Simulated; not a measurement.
# Cd2Rh4O8, PBE: a self-consistent calculation at fixed positions

Program: an electronic-structure code (development build), plane waves with its own PAW datasets. The cell matches entry 4329525 of the Crystallography Open Database, at 1.005 times its volume per atom.

## Input

Lengths are in Å, energies in eV and positions fractional. Keys for the starting density, mixing and convergence are left out.

```yaml
crystal:
  lattice:
    - [0.0, 4.36792, 4.36792]
    - [4.36792, 0.0, 4.36792]
    - [4.36792, 4.36792, 0.0]
  atoms:
    - { symbol: Cd, position: [0.0, 0.0, 0.0] }
    - { symbol: Cd, position: [0.25, 0.25, 0.25] }
    - { symbol: Rh, position: [0.625, 0.625, 0.625] }
    - { symbol: Rh, position: [0.125, 0.625, 0.625] }
    - { symbol: Rh, position: [0.625, 0.625, 0.125] }
    - { symbol: Rh, position: [0.625, 0.125, 0.625] }
    - { symbol: O, position: [0.3912, 0.3912, 0.3912] }
    - { symbol: O, position: [0.4236, 0.8588, 0.8588] }
    - { symbol: O, position: [0.3912, 0.3912, 0.8264] }
    - { symbol: O, position: [0.8588, 0.4236, 0.8588] }
    - { symbol: O, position: [0.8264, 0.3912, 0.3912] }
    - { symbol: O, position: [0.8588, 0.8588, 0.8588] }
    - { symbol: O, position: [0.3912, 0.8264, 0.3912] }
    - { symbol: O, position: [0.8588, 0.8588, 0.4236] }
kpoints:
  mp_grid: { grid: [4, 4, 4], shift: [0.0, 0.0, 0.0] }
magnetization:
  spin_polarized: false
scf:
  occupations: { method: fermi_dirac }
  lower_state_search: "off"
hamiltonian:
  pseudopotentials: { kind: paw }
  xc: pbe
basis:
  ecutwfc: 420
```

## Result

- Free energy: -46651.5271 eV per cell, -3332.2519 eV per atom (its zero depends on the PAW datasets)
- Energy extrapolated to zero smearing: -46651.5236 eV per cell
- Valence electrons: 156
- k-points at the start of the run: 8
- Spin: not polarised

Electrons near each atom are the smooth valence density's integral over a sphere (radii in Å: Cd 1.40, Rh 1.40, O 0.95). The spheres may overlap, only waves up to 11 Å⁻¹ are summed, and the values aren't ionic charges.

| Atom | Electrons |
|---|---|
| Cd 1 | 18.91 |
| Cd 2 | 18.91 |
| Rh 3 | 16.67 |
| Rh 4 | 16.67 |
| Rh 5 | 16.67 |
| Rh 6 | 16.67 |
| O 7 | 5.69 |
| O 8 | 5.69 |
| O 9 | 5.69 |
| O 10 | 5.69 |
| O 11 | 5.69 |
| O 12 | 5.69 |
| O 13 | 5.69 |
| O 14 | 5.69 |

Long-wave Fourier components of the smooth valence density, as its integral over the cell times exp(-iG·r), in electrons:

| h k l | d, Å | Re | Im |
|---|---|---|---|
| 0 0 1 | 5.044 | -7.62 | 7.62 |
| 0 1 0 | 5.044 | -7.62 | 7.62 |
| 1 0 0 | 5.044 | -7.62 | 7.62 |
| 1 1 1 | 5.044 | -7.62 | -7.62 |
| 0 1 -1 | 3.089 | 28.8 | 0.00 |
| 1 0 -1 | 3.089 | 28.8 | 0.00 |
| 1 1 2 | 3.089 | 28.8 | 0.00 |
| 1 2 1 | 3.089 | 28.8 | 0.00 |
| 1 -1 0 | 3.089 | 28.8 | 0.00 |
| 2 1 1 | 3.089 | 28.8 | 0.00 |
| 0 1 2 | 2.634 | 24.5 | 24.5 |
| 0 2 1 | 2.634 | 24.5 | 24.5 |
| 1 0 2 | 2.634 | 24.5 | 24.5 |
| 1 1 -1 | 2.634 | 24.5 | -24.5 |

This state isn't known to be the ground state.
